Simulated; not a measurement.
# O, a composed functional: a self-consistent calculation at fixed positions

Program: an electronic-structure code (development build), plane waves with its own PAW datasets. The system is an isolated atom, molecule or cluster in a periodic box.

## Input

Lengths are in Å, energies in eV and positions fractional. Keys for the starting density, mixing and convergence are left out.

```yaml
crystal:
  lattice:
    - [10.007494, 0.0, 0.0]
    - [0.0, 10.843121, 0.0]
    - [0.0, 0.0, 11.051554]
  atoms:
    - { symbol: O, position: [0.652946, 0.154839, 0.090239] }
kpoints:
  mp_grid: { grid: [1, 1, 1], shift: [0.0, 0.0, 0.0] }
magnetization:
  spin_polarized: false
scf:
  occupations: { method: fermi_dirac }
  lower_state_search: "off"
hamiltonian:
  pseudopotentials: { kind: paw }
  xc: { exchange: r2scan, correlation: pbesol }
basis:
  ecutwfc: 500
```

## Result

- Free energy: -561.6391 eV per cell, -561.6391 eV per atom (its zero depends on the PAW datasets)
- Energy extrapolated to zero smearing: -561.4482 eV per cell
- Valence electrons: 6
- k-points at the start of the run: 1
- Spin: not polarised

Electrons near each atom are the smooth valence density's integral over a sphere (radii in Å: O 0.95). The spheres may overlap, only waves up to 11 Å⁻¹ are summed, and the values aren't ionic charges.

| Atom | Electrons |
|---|---|
| O 1 | 5.03 |

Long-wave Fourier components of the smooth valence density, as its integral over the cell times exp(-iG·r), in electrons:

| h k l | d, Å | Re | Im |
|---|---|---|---|
| 0 0 1 | 11.052 | 4.92 | -3.13 |
| 0 1 0 | 10.843 | 3.28 | -4.81 |
| 1 0 0 | 10.008 | -3.32 | 4.75 |
| 0 1 1 | 7.740 | 0.17 | -5.66 |
| 0 1 -1 | 7.740 | 5.20 | -2.24 |
| 1 0 1 | 7.418 | -0.24 | 5.63 |
| 1 0 -1 | 7.418 | -5.20 | 2.16 |
| 1 1 0 | 7.354 | 2.00 | 5.26 |
| 1 -1 0 | 7.354 | -5.63 | -0.07 |
| 1 1 1 | 6.122 | 4.39 | 3.27 |
| 1 1 -1 | 6.122 | -1.11 | 5.36 |
| 1 -1 1 | 6.122 | -4.65 | 2.89 |
| 1 -1 -1 | 6.122 | -4.58 | -3.00 |
| 0 0 2 | 5.526 | 2.27 | -4.86 |

This state isn't known to be the ground state.
